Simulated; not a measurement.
# K4As4Ru2, r2SCAN with spin-orbit coupling: a self-consistent calculation at fixed positions

Program: an electronic-structure code (development build), plane waves with its own PAW datasets. The cell is a known structure type with other elements put in, at an estimated volume. It was generated, and needn't be a real material.

## Input

Lengths are in Å, energies in eV and positions fractional. Keys for the starting density, mixing and convergence are left out.

```yaml
crystal:
  lattice:
    - [6.725593, 0.0, 0.0]
    - [3.362797, -7.058488, 0.0]
    - [0.0, 0.0, -5.848767]
  atoms:
    - { symbol: K, position: [0.40888, 0.18224, 0.75] }
    - { symbol: K, position: [0.59112, 0.81776, 0.25] }
    - { symbol: K, position: [0.79154, 0.41692, 0.75] }
    - { symbol: K, position: [0.20846, 0.58308, 0.25] }
    - { symbol: As, position: [0.28591, 0.79504, 0.75] }
    - { symbol: As, position: [0.71409, 0.20496, 0.25] }
    - { symbol: As, position: [0.08095, 0.20496, 0.25] }
    - { symbol: As, position: [0.91905, 0.79504, 0.75] }
    - { symbol: Ru, position: [0.0, 0.0, 0.0] }
    - { symbol: Ru, position: [0.0, 0.0, 0.5] }
kpoints:
  mp_grid: { grid: [3, 3, 3], shift: [0.0, 0.5, 0.0] }
magnetization:
  noncollinear: true
  spin_orbit: true
scf:
  occupations: { method: fermi_dirac }
hamiltonian:
  pseudopotentials: { kind: paw_fr }
  xc: r2scan
basis:
  ecutwfc: 500
```

## Result

- Free energy: -37385.2430 eV per cell, -3738.5243 eV per atom (its zero depends on the PAW datasets)
- Energy extrapolated to zero smearing: -37385.0997 eV per cell
- Valence electrons: 128
- k-points at the start of the run: 8
- Spin: spinor wavefunctions, with every site's spin moment under 0.01 μB

Electrons near each atom are the smooth valence density's integral over a sphere (radii in Å: K 1.40, As 1.40, Ru 1.40). The spheres may overlap, only waves up to 11 Å⁻¹ are summed, and the values aren't ionic charges.

| Atom | Electrons |
|---|---|
| K 1 | 7.82 |
| K 2 | 7.82 |
| K 3 | 7.85 |
| K 4 | 7.85 |
| As 5 | 14.30 |
| As 6 | 14.30 |
| As 7 | 14.30 |
| As 8 | 14.30 |
| Ru 9 | 15.37 |
| Ru 10 | 15.37 |

Long-wave Fourier components of the smooth valence density, as its integral over the cell times exp(-iG·r), in electrons:

| h k l | d, Å | Re | Im |
|---|---|---|---|
| 0 1 0 | 7.059 | 37.5 | 0.00 |
| 1 1 0 | 6.072 | 37.0 | 0.00 |
| 1 0 0 | 6.072 | 37.0 | 0.00 |
| 0 1 1 | 4.504 | -28.8 | 0.00 |
| 0 1 -1 | 4.504 | 28.8 | 0.00 |
| 1 0 1 | 4.212 | 6.12 | 0.00 |
| 1 0 -1 | 4.212 | -6.12 | 0.00 |
| 1 1 1 | 4.212 | -6.12 | 0.00 |
| 1 1 -1 | 4.212 | 6.12 | 0.00 |
| 1 2 0 | 3.856 | 9.78 | 0.00 |
| 1 -1 0 | 3.856 | 9.78 | 0.00 |
| 0 2 0 | 3.529 | -17.4 | 0.00 |
| 2 1 0 | 3.363 | 14.0 | 0.00 |
| 1 2 1 | 3.219 | -34.0 | 0.00 |

A later search on this cell and these settings reached a state 28 meV per atom lower, so the state above isn't the ground state.
